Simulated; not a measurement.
# Rb2Br6W, PBE: a self-consistent calculation at fixed positions

Program: an electronic-structure code (development build), plane waves with its own PAW datasets. The cell is strained, with displaced atoms. It was generated, and needn't be a real material.

## Input

Lengths are in Å, energies in eV and positions fractional. Keys for the starting density, mixing and convergence are left out.

```yaml
crystal:
  lattice:
    - [-0.155542, 5.310616, 5.041281]
    - [5.293823, -0.004166, 4.889905]
    - [5.343742, 5.209159, -0.054085]
  atoms:
    - { symbol: Rb, position: [0.234854, 0.251995, 0.249541] }
    - { symbol: Rb, position: [0.753955, 0.750236, 0.740146] }
    - { symbol: Br, position: [0.75869, 0.239265, 0.240251] }
    - { symbol: Br, position: [0.246369, 0.760418, 0.225575] }
    - { symbol: Br, position: [0.24312, 0.765671, 0.750715] }
    - { symbol: Br, position: [0.76323, 0.242802, 0.752874] }
    - { symbol: Br, position: [0.23882, 0.245411, 0.747986] }
    - { symbol: Br, position: [0.760655, 0.754755, 0.246017] }
    - { symbol: W, position: [0.999532, 0.999627, 0.002904] }
kpoints:
  mp_grid: { grid: [3, 3, 3], shift: [0.5, 0.5, 0.5] }
magnetization:
  spin_polarized: false
scf:
  occupations: { method: fermi_dirac }
  lower_state_search: "off"
hamiltonian:
  pseudopotentials: { kind: paw }
  xc: pbe
basis:
  ecutwfc: 420
```

## Result

- Free energy: -33627.7143 eV per cell, -3736.4127 eV per atom (its zero depends on the PAW datasets)
- Energy extrapolated to zero smearing: -33627.5733 eV per cell
- Valence electrons: 74
- k-points at the start of the run: 14
- Spin: not polarised

Electrons near each atom are the smooth valence density's integral over a sphere (radii in Å: Rb 1.40, Br 1.40, W 1.40). The spheres may overlap, only waves up to 11 Å⁻¹ are summed, and the values aren't ionic charges.

| Atom | Electrons |
|---|---|
| Rb 1 | 7.44 |
| Rb 2 | 7.44 |
| Br 3 | 6.12 |
| Br 4 | 6.16 |
| Br 5 | 6.11 |
| Br 6 | 6.13 |
| Br 7 | 6.18 |
| Br 8 | 6.18 |
| W 9 | 12.39 |

Long-wave Fourier components of the smooth valence density, as its integral over the cell times exp(-iG·r), in electrons:

| h k l | d, Å | Re | Im |
|---|---|---|---|
| 1 0 0 | 6.172 | 14.5 | 0.04 |
| 0 0 1 | 6.016 | 12.6 | -0.10 |
| 1 1 1 | 5.934 | 13.9 | -0.09 |
| 0 1 0 | 5.932 | 13.3 | -0.01 |
| 0 1 1 | 5.393 | 8.34 | 0.15 |
| 1 0 1 | 5.261 | 8.34 | -1.01 |
| 1 1 0 | 4.989 | 8.11 | -0.95 |
| 1 -1 0 | 3.802 | 11.5 | 0.56 |
| 1 0 -1 | 3.736 | 11.4 | -0.13 |
| 1 1 2 | 3.730 | 11.4 | -0.04 |
| 2 1 1 | 3.654 | 11.3 | 0.76 |
| 1 2 1 | 3.592 | 11.2 | 0.50 |
| 0 1 -1 | 3.587 | 11.2 | 0.19 |
| 1 -1 -1 | 3.281 | 6.45 | 0.15 |

This state isn't known to be the ground state.
